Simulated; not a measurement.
# Ru4Th2, PBE: a self-consistent calculation at fixed positions

Program: an electronic-structure code (development build), plane waves with its own PAW datasets. The cell is disordered. It was generated, and needn't be a real material.

## Input

Lengths are in Å, energies in eV and positions fractional. Keys for the starting density, mixing and convergence are left out.

```yaml
crystal:
  lattice:
    - [5.572006, -0.510253, -0.914698]
    - [0.393464, 4.527697, 0.146908]
    - [-0.833367, -0.122915, 4.91371]
  atoms:
    - { symbol: Ru, position: [0.690695, 0.453225, 0.562464] }
    - { symbol: Ru, position: [0.825144, 0.525316, 0.120168] }
    - { symbol: Ru, position: [0.860147, 0.954927, 0.716987] }
    - { symbol: Ru, position: [0.137299, 0.391825, 0.894378] }
    - { symbol: Th, position: [0.25266, 0.77637, 0.516228] }
    - { symbol: Th, position: [0.543265, 0.021289, 0.127292] }
kpoints:
  mp_grid: { grid: [4, 4, 4], shift: [0.0, 0.0, 0.5] }
magnetization:
  spin_polarized: false
scf:
  occupations: { method: fermi_dirac }
  lower_state_search: "off"
hamiltonian:
  pseudopotentials: { kind: paw }
  xc: pbe
basis:
  ecutwfc: 420
```

## Result

- Free energy: -49980.3789 eV per cell, -8330.0631 eV per atom (its zero depends on the PAW datasets)
- Energy extrapolated to zero smearing: -49980.2520 eV per cell
- Valence electrons: 88
- k-points at the start of the run: 32
- Spin: not polarised

Electrons near each atom are the smooth valence density's integral over a sphere (radii in Å: Ru 1.40, Th 1.40). The spheres may overlap, only waves up to 11 Å⁻¹ are summed, and the values aren't ionic charges.

| Atom | Electrons |
|---|---|
| Ru 1 | 15.47 |
| Ru 2 | 15.41 |
| Ru 3 | 15.37 |
| Ru 4 | 15.35 |
| Th 5 | 8.80 |
| Th 6 | 8.88 |

Long-wave Fourier components of the smooth valence density, as its integral over the cell times exp(-iG·r), in electrons:

| h k l | d, Å | Re | Im |
|---|---|---|---|
| 1 0 0 | 5.369 | 10.6 | 18.8 |
| 0 0 1 | 4.721 | 2.79 | 12.1 |
| 0 1 0 | 4.547 | -14.2 | -0.03 |
| 1 0 -1 | 4.295 | 6.92 | -15.8 |
| 1 -1 0 | 3.492 | -3.77 | -4.22 |
| 1 1 0 | 3.448 | -5.75 | -4.17 |
| 0 1 -1 | 3.293 | -6.91 | -11.6 |
| 0 1 1 | 3.257 | -1.76 | -1.69 |
| 1 -1 -1 | 3.123 | 10.3 | -2.91 |
| 1 1 -1 | 3.122 | -13.9 | -4.71 |
| 1 0 1 | 3.088 | 8.76 | 3.63 |
| 2 0 -1 | 2.743 | 3.43 | 4.46 |
| 2 0 0 | 2.684 | -14.7 | -0.50 |
| 1 -1 1 | 2.572 | -14.7 | 18.1 |

This state isn't known to be the ground state.
